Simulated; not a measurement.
# Ho2B4C4, PBE: a self-consistent calculation at fixed positions

Program: an electronic-structure code (development build), plane waves with its own PAW datasets. The cell is strained, with displaced atoms. It was generated, and needn't be a real material.

## Input

Lengths are in Å, energies in eV and positions fractional. Keys for the starting density, mixing and convergence are left out.

```yaml
crystal:
  lattice:
    - [5.261702, -0.036525, 0.039614]
    - [-0.036525, 5.225225, 0.001038]
    - [0.026225, 0.000687, 3.456999]
  atoms:
    - { symbol: Ho, position: [0.993807, 0.983879, 0.006443] }
    - { symbol: Ho, position: [0.497041, 0.504431, 0.996563] }
    - { symbol: B, position: [0.359657, 0.870645, 0.493365] }
    - { symbol: B, position: [0.144061, 0.369569, 0.519344] }
    - { symbol: B, position: [0.64743, 0.123349, 0.501154] }
    - { symbol: B, position: [0.860236, 0.635198, 0.503767] }
    - { symbol: C, position: [0.152935, 0.655591, 0.517632] }
    - { symbol: C, position: [0.328016, 0.169346, 0.499798] }
    - { symbol: C, position: [0.835256, 0.340721, 0.513209] }
    - { symbol: C, position: [0.662759, 0.835118, 0.508471] }
kpoints:
  mp_grid: { grid: [4, 4, 5], shift: [0.5, 0.0, 0.0] }
magnetization:
  spin_polarized: false
scf:
  occupations: { method: fermi_dirac }
  lower_state_search: "off"
hamiltonian:
  pseudopotentials: { kind: paw }
  xc: pbe
basis:
  ecutwfc: 420
```

## Result

- Free energy: -24264.8785 eV per cell, -2426.4878 eV per atom (its zero depends on the PAW datasets)
- Energy extrapolated to zero smearing: -24264.2662 eV per cell
- Valence electrons: 70
- k-points at the start of the run: 40
- Spin: not polarised

Electrons near each atom are the smooth valence density's integral over a sphere (radii in Å: Ho 1.40, B 1.15, C 1.06). The spheres may overlap, only waves up to 11 Å⁻¹ are summed, and the values aren't ionic charges.

| Atom | Electrons |
|---|---|
| Ho 1 | 19.19 |
| Ho 2 | 19.17 |
| B 3 | 3.84 |
| B 4 | 4.17 |
| B 5 | 3.94 |
| B 6 | 4.15 |
| C 7 | 4.47 |
| C 8 | 4.39 |
| C 9 | 4.38 |
| C 10 | 4.49 |

Long-wave Fourier components of the smooth valence density, as its integral over the cell times exp(-iG·r), in electrons:

| h k l | d, Å | Re | Im |
|---|---|---|---|
| 1 0 0 | 5.261 | 0.37 | 0.43 |
| 0 1 0 | 5.225 | -0.32 | 2.30 |
| 1 -1 0 | 3.733 | 25.1 | -0.12 |
| 1 1 0 | 3.682 | 24.1 | 2.15 |
| 0 0 1 | 3.457 | 12.0 | 0.60 |
| 1 0 1 | 2.909 | -0.26 | -0.28 |
| 0 1 1 | 2.884 | 0.13 | 0.54 |
| 0 1 -1 | 2.882 | 0.09 | 2.89 |
| 1 0 -1 | 2.869 | -0.28 | 0.70 |
| 2 0 0 | 2.630 | 19.5 | 1.18 |
| 0 2 0 | 2.612 | 20.0 | 1.81 |
| 1 -1 1 | 2.550 | 27.4 | -0.78 |
| 1 1 1 | 2.534 | 27.9 | 1.13 |
| 1 -1 -1 | 2.523 | 27.6 | 0.23 |

This state isn't known to be the ground state.
